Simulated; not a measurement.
# Tl3As4S4, PBE: a self-consistent calculation at fixed positions

Program: an electronic-structure code (development build), plane waves with its own PAW datasets. The cell is a crystal's, with a point defect. It was generated, and needn't be a real material.

## Input

Lengths are in Å, energies in eV and positions fractional. Keys for the starting density, mixing and convergence are left out.

```yaml
crystal:
  lattice:
    - [6.532785, -0.048264, 0.08409]
    - [-0.048264, 6.711174, -0.149566]
    - [0.08409, -0.149566, 6.526743]
  atoms:
    - { symbol: Tl, position: [0.505178, 0.009362, 0.509629] }
    - { symbol: Tl, position: [0.487919, 0.511508, 0.993565] }
    - { symbol: Tl, position: [0.008176, 0.490126, 0.492068] }
    - { symbol: As, position: [0.602053, 0.611216, 0.605157] }
    - { symbol: As, position: [0.884708, 0.4044, 0.120546] }
    - { symbol: As, position: [0.112375, 0.891783, 0.383481] }
    - { symbol: As, position: [0.396274, 0.103491, 0.879857] }
    - { symbol: S, position: [0.393367, 0.375261, 0.390069] }
    - { symbol: S, position: [0.111975, 0.621005, 0.883213] }
    - { symbol: S, position: [0.887748, 0.102037, 0.594658] }
    - { symbol: S, position: [0.615072, 0.903653, 0.118977] }
kpoints:
  mp_grid: { grid: [3, 3, 3], shift: [0.5, 0.5, 0.0] }
magnetization:
  spin_polarized: false
scf:
  occupations: { method: cold, width: 0.2928 }
  lower_state_search: "off"
hamiltonian:
  pseudopotentials: { kind: paw }
  xc: pbe
total_charge: 2
basis:
  ecutwfc: 420
```

## Result

- Free energy: -57374.8367 eV per cell, -5215.8942 eV per atom (its zero depends on the PAW datasets)
- Energy extrapolated to zero smearing: -57374.8130 eV per cell
- Valence electrons: 121
- k-points at the start of the run: 14
- Spin: not polarised

Electrons near each atom are the smooth valence density's integral over a sphere (radii in Å: Tl 1.40, As 1.40, S 1.32). The spheres may overlap, only waves up to 11 Å⁻¹ are summed, and the values aren't ionic charges.

| Atom | Electrons |
|---|---|
| Tl 1 | 11.32 |
| Tl 2 | 11.20 |
| Tl 3 | 11.25 |
| As 4 | 13.70 |
| As 5 | 13.57 |
| As 6 | 13.58 |
| As 7 | 13.61 |
| S 8 | 5.11 |
| S 9 | 4.99 |
| S 10 | 5.07 |
| S 11 | 4.98 |

Long-wave Fourier components of the smooth valence density, as its integral over the cell times exp(-iG·r), in electrons:

| h k l | d, Å | Re | Im |
|---|---|---|---|
| 0 1 0 | 6.705 | -10.3 | 0.63 |
| 1 0 0 | 6.531 | -12.2 | -0.73 |
| 0 0 1 | 6.520 | -12.6 | -0.59 |
| 0 1 -1 | 4.783 | -9.62 | -13.9 |
| 1 -1 0 | 4.711 | -10.7 | -15.0 |
| 1 0 1 | 4.674 | -7.84 | -18.7 |
| 1 1 0 | 4.647 | -9.66 | -14.3 |
| 0 1 1 | 4.573 | -9.76 | -10.7 |
| 1 0 -1 | 4.557 | -10.5 | 18.3 |
| 1 -1 1 | 3.912 | -3.05 | 7.09 |
| 1 1 -1 | 3.808 | -0.34 | 8.08 |
| 1 1 1 | 3.761 | -2.36 | -7.28 |
| 1 -1 -1 | 3.731 | -1.08 | -8.79 |
| 0 2 0 | 3.353 | 35.7 | -1.51 |

This state isn't known to be the ground state.
